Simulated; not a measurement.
# PbI2, r2SCAN: a self-consistent calculation at fixed positions

Program: an electronic-structure code (development build), plane waves with its own PAW datasets. The cell matches entry 9009114 of the Crystallography Open Database, at 0.972 times its volume per atom.

## Input

Lengths are in Å, energies in eV and positions fractional. Keys for the starting density, mixing and convergence are left out.

```yaml
crystal:
  lattice:
    - [4.51130916, 0.0, 0.0]
    - [-2.25565458, 3.90691258, 0.0]
    - [0.0, 0.0, 6.91007772]
  atoms:
    - { symbol: Pb, position: [0.0, 0.0, 0.0] }
    - { symbol: I, position: [0.33333, 0.66667, 0.265] }
    - { symbol: I, position: [0.66667, 0.33333, 0.735] }
kpoints:
  mp_grid: { grid: [5, 5, 3], shift: [0.0, 0.0, 0.5] }
magnetization:
  spin_polarized: false
scf:
  occupations: { method: fermi_dirac }
  lower_state_search: "off"
hamiltonian:
  pseudopotentials: { kind: paw }
  xc: r2scan
basis:
  ecutwfc: 500
```

## Result

- Free energy: -26979.1335 eV per cell, -8993.0445 eV per atom (its zero depends on the PAW datasets)
- Energy extrapolated to zero smearing: -26979.1335 eV per cell
- Valence electrons: 48
- k-points at the start of the run: 12
- Spin: not polarised

Electrons near each atom are the smooth valence density's integral over a sphere (radii in Å: Pb 1.40, I 1.40). The spheres may overlap, only waves up to 11 Å⁻¹ are summed, and the values aren't ionic charges.

| Atom | Electrons |
|---|---|
| Pb 1 | 11.84 |
| I 2 | 15.11 |
| I 3 | 15.11 |

Long-wave Fourier components of the smooth valence density, as its integral over the cell times exp(-iG·r), in electrons:

| h k l | d, Å | Re | Im |
|---|---|---|---|
| 0 0 1 | 6.910 | 9.15 | 0.00 |
| 0 1 0 | 3.907 | -2.99 | 0.00 |
| 1 0 0 | 3.907 | -2.99 | 0.00 |
| 1 -1 0 | 3.907 | -2.99 | 0.00 |
| 0 0 2 | 3.455 | -13.7 | 0.00 |
| 0 1 1 | 3.401 | 28.7 | 0.00 |
| 0 1 -1 | 3.401 | -9.91 | 0.00 |
| 1 0 1 | 3.401 | -9.91 | 0.00 |
| 1 0 -1 | 3.401 | 28.7 | 0.00 |
| 1 -1 1 | 3.401 | 28.7 | 0.00 |
| 1 -1 -1 | 3.401 | -9.91 | 0.00 |
| 0 1 2 | 2.588 | 12.2 | 0.00 |
| 0 1 -2 | 2.588 | 17.7 | 0.00 |
| 1 0 2 | 2.588 | 17.7 | 0.00 |

This state isn't known to be the ground state.
